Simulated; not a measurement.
# CdI2, a composed functional: a self-consistent calculation at fixed positions

Program: an electronic-structure code (development build), plane waves with its own PAW datasets. The cell is strained, with displaced atoms. It was generated, and needn't be a real material.

## Input

Lengths are in Å, energies in eV and positions fractional. Keys for the starting density, mixing and convergence are left out.

```yaml
crystal:
  lattice:
    - [2.065501, 3.6359, 0.00136]
    - [-2.138575, 3.67809, -0.012372]
    - [0.022193, -0.010276, 6.733479]
  atoms:
    - { symbol: Cd, position: [0.022498, 0.929604, 0.974209] }
    - { symbol: I, position: [0.401012, 0.339821, 0.274806] }
    - { symbol: I, position: [0.858323, 0.567472, 0.755066] }
kpoints:
  mp_grid: { grid: [5, 5, 3], shift: [0.0, 0.0, 0.5] }
magnetization:
  spin_polarized: false
scf:
  occupations: { method: methfessel_paxton, width: 0.0706 }
  lower_state_search: "off"
hamiltonian:
  pseudopotentials: { kind: paw }
  xc: { exchange: rpbe, correlation: lda }
basis:
  ecutwfc: 420
```

## Result

- Free energy: -23483.7553 eV per cell, -7827.9184 eV per atom (its zero depends on the PAW datasets)
- Energy extrapolated to zero smearing: -23483.7553 eV per cell
- Valence electrons: 54
- k-points at the start of the run: 38
- Spin: not polarised

Electrons near each atom are the smooth valence density's integral over a sphere (radii in Å: Cd 1.40, I 1.40). The spheres may overlap, only waves up to 11 Å⁻¹ are summed, and the values aren't ionic charges.

| Atom | Electrons |
|---|---|
| Cd 1 | 18.75 |
| I 2 | 15.15 |
| I 3 | 15.27 |

Long-wave Fourier components of the smooth valence density, as its integral over the cell times exp(-iG·r), in electrons:

| h k l | d, Å | Re | Im |
|---|---|---|---|
| 0 0 1 | 6.733 | 16.0 | 2.99 |
| 0 1 0 | 3.676 | -3.54 | 1.32 |
| 1 1 0 | 3.656 | 3.12 | 10.9 |
| 1 0 0 | 3.613 | 12.6 | 0.16 |
| 0 0 2 | 3.367 | -8.09 | 8.75 |
| 0 1 -1 | 3.236 | 27.6 | 9.57 |
| 1 1 -1 | 3.217 | -1.78 | 9.19 |
| 0 1 1 | 3.217 | -1.36 | 5.41 |
| 1 1 1 | 3.209 | 27.7 | -4.50 |
| 1 0 1 | 3.189 | 1.11 | 16.9 |
| 1 0 -1 | 3.178 | 29.3 | -18.2 |
| 0 1 -2 | 2.492 | 21.7 | 6.56 |
| 1 1 -2 | 2.480 | 21.9 | -3.84 |
| 0 1 2 | 2.474 | 22.2 | 9.50 |

This state isn't known to be the ground state.
